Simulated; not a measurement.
# K2NaCuF6, r2SCAN +U: a self-consistent calculation at fixed positions

Program: an electronic-structure code (development build), plane waves with its own PAW datasets. The cell is a known structure type with other elements put in, at an estimated volume. It was generated, and needn't be a real material.

## Input

Lengths are in Å, energies in eV and positions fractional. Keys for the starting density, mixing and convergence are left out.

```yaml
crystal:
  lattice:
    - [0.0, 4.098563, 4.098563]
    - [4.098563, 0.0, 4.098563]
    - [4.098563, 4.098563, 0.0]
  atoms:
    - { symbol: K, position: [0.25, 0.25, 0.25] }
    - { symbol: K, position: [0.75, 0.75, 0.75] }
    - { symbol: Na, position: [0.5, 0.5, 0.5] }
    - { symbol: Cu, position: [0.0, 0.0, 0.0] }
    - { symbol: F, position: [0.7775, 0.2225, 0.2225] }
    - { symbol: F, position: [0.2225, 0.7775, 0.2225] }
    - { symbol: F, position: [0.2225, 0.7775, 0.7775] }
    - { symbol: F, position: [0.7775, 0.2225, 0.7775] }
    - { symbol: F, position: [0.2225, 0.2225, 0.7775] }
    - { symbol: F, position: [0.7775, 0.7775, 0.2225] }
kpoints:
  mp_grid: { grid: [4, 4, 4], shift: [0.0, 0.0, 0.0] }
magnetization:
  spin_polarized: true
scf:
  occupations: { method: fermi_dirac, width: 0.0355 }
hamiltonian:
  pseudopotentials: { kind: paw }
  xc: r2scan
  hubbard:
    projectors: atomic
    sites: [{ species: Cu, l: d, u: 6.27, j: 0.94 }]
    double_counting: amf
basis:
  ecutwfc: 500
```

## Result

- Free energy: -16072.7305 eV per cell, -1607.2730 eV per atom (its zero depends on the PAW datasets)
- Energy extrapolated to zero smearing: -16072.7305 eV per cell
- Valence electrons: 88
- k-points at the start of the run: 8
- Spin: collinear
- Total spin moment of the cell: about 2.0 μB

Electrons near each atom are the smooth valence density's integral over a sphere (radii in Å: K 1.40, Na 1.40, Cu 1.40, F 0.96). The spheres may overlap, only waves up to 11 Å⁻¹ are summed, and the values aren't ionic charges. The spin moments are the program's own, from other spheres that don't overlap.

| Atom | Electrons | Spin moment, μB |
|---|---|---|
| K 1 | 7.81 | 0.00 |
| K 2 | 7.81 | 0.00 |
| Na 3 | 8.43 | 0.01 |
| Cu 4 | 20.41 | 1.41 |
| F 5 | 6.77 | 0.09 |
| F 6 | 6.77 | 0.09 |
| F 7 | 6.77 | 0.09 |
| F 8 | 6.77 | 0.09 |
| F 9 | 6.77 | 0.09 |
| F 10 | 6.77 | 0.09 |

Eigenvalues of the Hubbard occupation matrices (spin up; spin down):

- Cu 4 3d: 0.99 0.99 0.99 0.99 0.99; 0.42 0.42 0.99 0.99 0.99

Long-wave Fourier components of the smooth valence density, as its integral over the cell times exp(-iG·r), in electrons:

| h k l | d, Å | Re | Im |
|---|---|---|---|
| 0 0 1 | 4.733 | 15.4 | 0.00 |
| 0 1 0 | 4.733 | 15.4 | 0.00 |
| 1 0 0 | 4.733 | 15.4 | 0.00 |
| 1 1 1 | 4.733 | 15.4 | 0.00 |
| 0 1 1 | 4.099 | 23.8 | 0.00 |
| 1 0 1 | 4.099 | 23.8 | 0.00 |
| 1 1 0 | 4.099 | 23.8 | 0.00 |
| 0 1 -1 | 2.898 | 20.7 | 0.00 |
| 1 0 -1 | 2.898 | 20.7 | 0.00 |
| 1 1 2 | 2.898 | 20.7 | 0.00 |
| 1 2 1 | 2.898 | 20.7 | 0.00 |
| 1 -1 0 | 2.898 | 20.7 | 0.00 |
| 2 1 1 | 2.898 | 20.7 | 0.00 |
| 0 1 2 | 2.471 | 5.24 | 0.00 |

This state isn't known to be the ground state.
